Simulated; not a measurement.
# ErBe12, PBE: a self-consistent calculation at fixed positions

Program: an electronic-structure code (development build), plane waves with its own PAW datasets. The cell is a known structure type with other elements put in, then strained and with its atoms displaced. It was generated, and needn't be a real material.

## Input

Lengths are in Å, energies in eV and positions fractional. Keys for the starting density, mixing and convergence are left out.

```yaml
crystal:
  lattice:
    - [0.025746, 0.020102, 4.54368]
    - [3.916387, -3.847201, 2.276647]
    - [3.881913, 3.838473, -2.232787]
  atoms:
    - { symbol: Er, position: [0.046891, 0.964005, 0.009316] }
    - { symbol: Be, position: [0.436393, 0.015277, 0.484464] }
    - { symbol: Be, position: [0.577585, 0.530899, 0.036386] }
    - { symbol: Be, position: [0.982196, 0.018764, 0.535856] }
    - { symbol: Be, position: [0.993202, 0.543257, 0.994603] }
    - { symbol: Be, position: [0.503591, 0.773696, 0.748316] }
    - { symbol: Be, position: [0.263197, 0.214558, 0.740311] }
    - { symbol: Be, position: [0.5885, 0.18847, 0.229166] }
    - { symbol: Be, position: [0.743543, 0.729063, 0.204834] }
    - { symbol: Be, position: [0.930881, 0.383572, 0.34707] }
    - { symbol: Be, position: [0.349273, 0.605286, 0.314708] }
    - { symbol: Be, position: [0.011996, 0.678159, 0.632174] }
    - { symbol: Be, position: [0.675503, 0.32591, 0.622405] }
kpoints:
  mp_grid: { grid: [5, 4, 4], shift: [0.0, 0.5, 0.0] }
magnetization:
  spin_polarized: false
scf:
  occupations: { method: fermi_dirac }
  lower_state_search: "off"
hamiltonian:
  pseudopotentials: { kind: paw }
  xc: pbe
basis:
  ecutwfc: 420
```

## Result

- Free energy: -13195.3118 eV per cell, -1015.0240 eV per atom (its zero depends on the PAW datasets)
- Energy extrapolated to zero smearing: -13195.0025 eV per cell
- Valence electrons: 46
- k-points at the start of the run: 40
- Spin: not polarised

Electrons near each atom are the smooth valence density's integral over a sphere (radii in Å: Er 1.40, Be 1.31). The spheres may overlap, only waves up to 11 Å⁻¹ are summed, and the values aren't ionic charges.

| Atom | Electrons |
|---|---|
| Er 1 | 20.22 |
| Be 2 | 2.10 |
| Be 3 | 2.49 |
| Be 4 | 2.40 |
| Be 5 | 2.24 |
| Be 6 | 2.06 |
| Be 7 | 1.99 |
| Be 8 | 1.99 |
| Be 9 | 2.46 |
| Be 10 | 2.16 |
| Be 11 | 2.02 |
| Be 12 | 1.89 |
| Be 13 | 1.97 |

Long-wave Fourier components of the smooth valence density, as its integral over the cell times exp(-iG·r), in electrons:

| h k l | d, Å | Re | Im |
|---|---|---|---|
| 0 1 0 | 5.487 | 16.1 | 4.73 |
| 0 0 1 | 5.475 | 16.2 | -1.61 |
| 1 1 0 | 3.945 | 16.0 | -2.03 |
| 1 0 0 | 3.929 | 15.3 | -3.54 |
| 1 0 -1 | 3.906 | 14.1 | -3.82 |
| 0 1 1 | 3.899 | 14.0 | 5.34 |
| 1 1 -1 | 3.899 | 15.2 | 0.01 |
| 0 1 -1 | 3.853 | 13.3 | 4.62 |
| 1 1 1 | 2.780 | 13.3 | -2.06 |
| 1 2 0 | 2.772 | 13.5 | 1.92 |
| 1 0 1 | 2.765 | 13.4 | -4.06 |
| 1 -1 -1 | 2.756 | 12.5 | -6.42 |
| 1 -1 0 | 2.755 | 11.4 | -7.48 |
| 1 2 -1 | 2.747 | 13.6 | 3.30 |

This state isn't known to be the ground state.
